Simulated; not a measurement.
# Nb4Cd2Sn2, PBE: a self-consistent calculation at fixed positions

Program: an electronic-structure code (development build), plane waves with its own PAW datasets. The cell is a known structure type with other elements put in, then strained and with its atoms displaced. It was generated, and needn't be a real material.

## Input

Lengths are in Å, energies in eV and positions fractional. Keys for the starting density, mixing and convergence are left out.

```yaml
crystal:
  lattice:
    - [4.848798, -0.081987, -0.002195]
    - [-2.495402, 4.429783, -0.016599]
    - [-0.004389, -0.040861, 9.836915]
  atoms:
    - { symbol: Nb, position: [0.32013, 0.647257, 0.580046] }
    - { symbol: Nb, position: [0.648505, 0.302352, 0.077907] }
    - { symbol: Nb, position: [0.318475, 0.644281, 0.926477] }
    - { symbol: Nb, position: [0.645033, 0.315555, 0.421655] }
    - { symbol: Cd, position: [0.956493, 0.977623, 0.246763] }
    - { symbol: Cd, position: [0.994372, 0.96287, 0.744298] }
    - { symbol: Sn, position: [0.334292, 0.677223, 0.245873] }
    - { symbol: Sn, position: [0.668239, 0.35182, 0.745963] }
kpoints:
  mp_grid: { grid: [4, 4, 2], shift: [0.5, 0.5, 0.5] }
magnetization:
  spin_polarized: false
scf:
  occupations: { method: fermi_dirac, width: 0.0209 }
  lower_state_search: "off"
hamiltonian:
  pseudopotentials: { kind: paw }
  xc: pbe
basis:
  ecutwfc: 420
```

## Result

- Free energy: -46759.7549 eV per cell, -5844.9694 eV per atom (its zero depends on the PAW datasets)
- Energy extrapolated to zero smearing: -46759.7537 eV per cell
- Valence electrons: 120
- k-points at the start of the run: 16
- Spin: not polarised

Electrons near each atom are the smooth valence density's integral over a sphere (radii in Å: Nb 1.40, Cd 1.40, Sn 1.40). The spheres may overlap, only waves up to 11 Å⁻¹ are summed, and the values aren't ionic charges.

| Atom | Electrons |
|---|---|
| Nb 1 | 10.96 |
| Nb 2 | 10.96 |
| Nb 3 | 10.95 |
| Nb 4 | 10.94 |
| Cd 5 | 18.75 |
| Cd 6 | 18.73 |
| Sn 7 | 12.26 |
| Sn 8 | 12.25 |

Long-wave Fourier components of the smooth valence density, as its integral over the cell times exp(-iG·r), in electrons:

| h k l | d, Å | Re | Im |
|---|---|---|---|
| 0 0 1 | 9.837 | -0.04 | -0.19 |
| 0 0 2 | 4.918 | -33.6 | -3.49 |
| 0 1 0 | 4.387 | 3.03 | 4.48 |
| 1 -1 0 | 4.303 | 3.82 | -1.20 |
| 1 0 0 | 4.184 | 2.72 | 3.00 |
| 0 1 -1 | 4.019 | -1.29 | 3.97 |
| 0 1 1 | 3.994 | 1.67 | -3.66 |
| 1 -1 1 | 3.947 | 7.47 | 3.03 |
| 1 -1 -1 | 3.938 | -9.46 | -0.66 |
| 1 0 -1 | 3.857 | -0.33 | -2.66 |
| 1 0 1 | 3.844 | 0.07 | 1.77 |
| 0 1 -2 | 3.287 | -27.4 | -5.64 |
| 0 0 3 | 3.279 | 1.62 | -0.01 |
| 0 1 2 | 3.260 | -26.1 | -8.50 |

This state isn't known to be the ground state.
